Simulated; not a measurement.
# Na2Mn2Cl6, HSE06: a self-consistent calculation at fixed positions

Program: an electronic-structure code (development build), plane waves with its own PAW datasets. The cell matches entry 2107213 of the Crystallography Open Database, at 1.021 times its volume per atom.

## Input

Lengths are in Å, energies in eV and positions fractional. Keys for the starting density, mixing and convergence are left out.

```yaml
crystal:
  lattice:
    - [6.636037, 0.0, 0.0]
    - [-3.318019, 5.746983, 0.0]
    - [-3.318019, 1.915661, 6.251427]
  atoms:
    - { symbol: Na, position: [0.1449, 0.8551, 0.4347] }
    - { symbol: Na, position: [0.8551, 0.1449, 0.5653] }
    - { symbol: Mn, position: [0.3407, 0.6593, 0.0221] }
    - { symbol: Mn, position: [0.6593, 0.3407, 0.9779] }
    - { symbol: Cl, position: [0.449, 0.9328, 0.2331] }
    - { symbol: Cl, position: [0.0672, 0.2831, 0.2331] }
    - { symbol: Cl, position: [0.7169, 0.551, 0.2331] }
    - { symbol: Cl, position: [0.551, 0.0672, 0.7669] }
    - { symbol: Cl, position: [0.9328, 0.7169, 0.7669] }
    - { symbol: Cl, position: [0.2831, 0.449, 0.7669] }
kpoints:
  mp_grid: { grid: [2, 2, 2], shift: [0, 0, 0] }
magnetization:
  spin_polarized: false
scf:
  occupations: { method: fermi_dirac, width: 0.0169 }
hamiltonian:
  pseudopotentials: { kind: paw }
  xc: hse06
basis:
  ecutwfc: 420
```

## Result

The hybrid ran on the mesh above. Its free energy and density were then corrected to a 4×4×3 mesh, by adding the change that a PBE run showed between the two meshes.

- Free energy: -17257.0024 eV per cell, -1725.7002 eV per atom (its zero depends on the PAW datasets)
- Valence electrons: 90
- k-points at the start of the run: 4
- Spin: not polarised

Electrons near each atom are the smooth valence density's integral over a sphere (radii in Å: Na 1.40, Mn 1.40, Cl 1.28). The spheres may overlap, only waves up to 11 Å⁻¹ are summed, and the values aren't ionic charges.

| Atom | Electrons |
|---|---|
| Na 1 | 8.23 |
| Na 2 | 8.23 |
| Mn 3 | 13.88 |
| Mn 4 | 13.88 |
| Cl 5 | 6.23 |
| Cl 6 | 6.23 |
| Cl 7 | 6.23 |
| Cl 8 | 6.23 |
| Cl 9 | 6.23 |
| Cl 10 | 6.23 |

Long-wave Fourier components of the smooth valence density, as its integral over the cell times exp(-iG·r), in electrons:

| h k l | d, Å | Re | Im |
|---|---|---|---|
| 0 0 1 | 6.251 | 15.7 | 0.00 |
| 0 1 0 | 5.495 | -7.19 | 0.00 |
| 1 -1 -1 | 5.495 | -7.19 | 0.00 |
| 1 0 0 | 5.495 | -7.19 | 0.00 |
| 1 -1 0 | 4.900 | -17.4 | 0.00 |
| 1 0 -1 | 4.900 | -17.4 | 0.00 |
| 0 1 1 | 4.900 | -17.4 | 0.00 |
| 0 1 -1 | 3.633 | -25.2 | 0.00 |
| 1 0 1 | 3.633 | -25.2 | 0.00 |
| 1 -1 -2 | 3.633 | -25.2 | 0.00 |
| 1 1 0 | 3.318 | 24.0 | 0.00 |
| 1 -2 -1 | 3.318 | 24.0 | 0.00 |
| 2 -1 -1 | 3.318 | 24.0 | 0.00 |
| 0 1 2 | 3.141 | -6.91 | 0.00 |

This state isn't known to be the ground state.
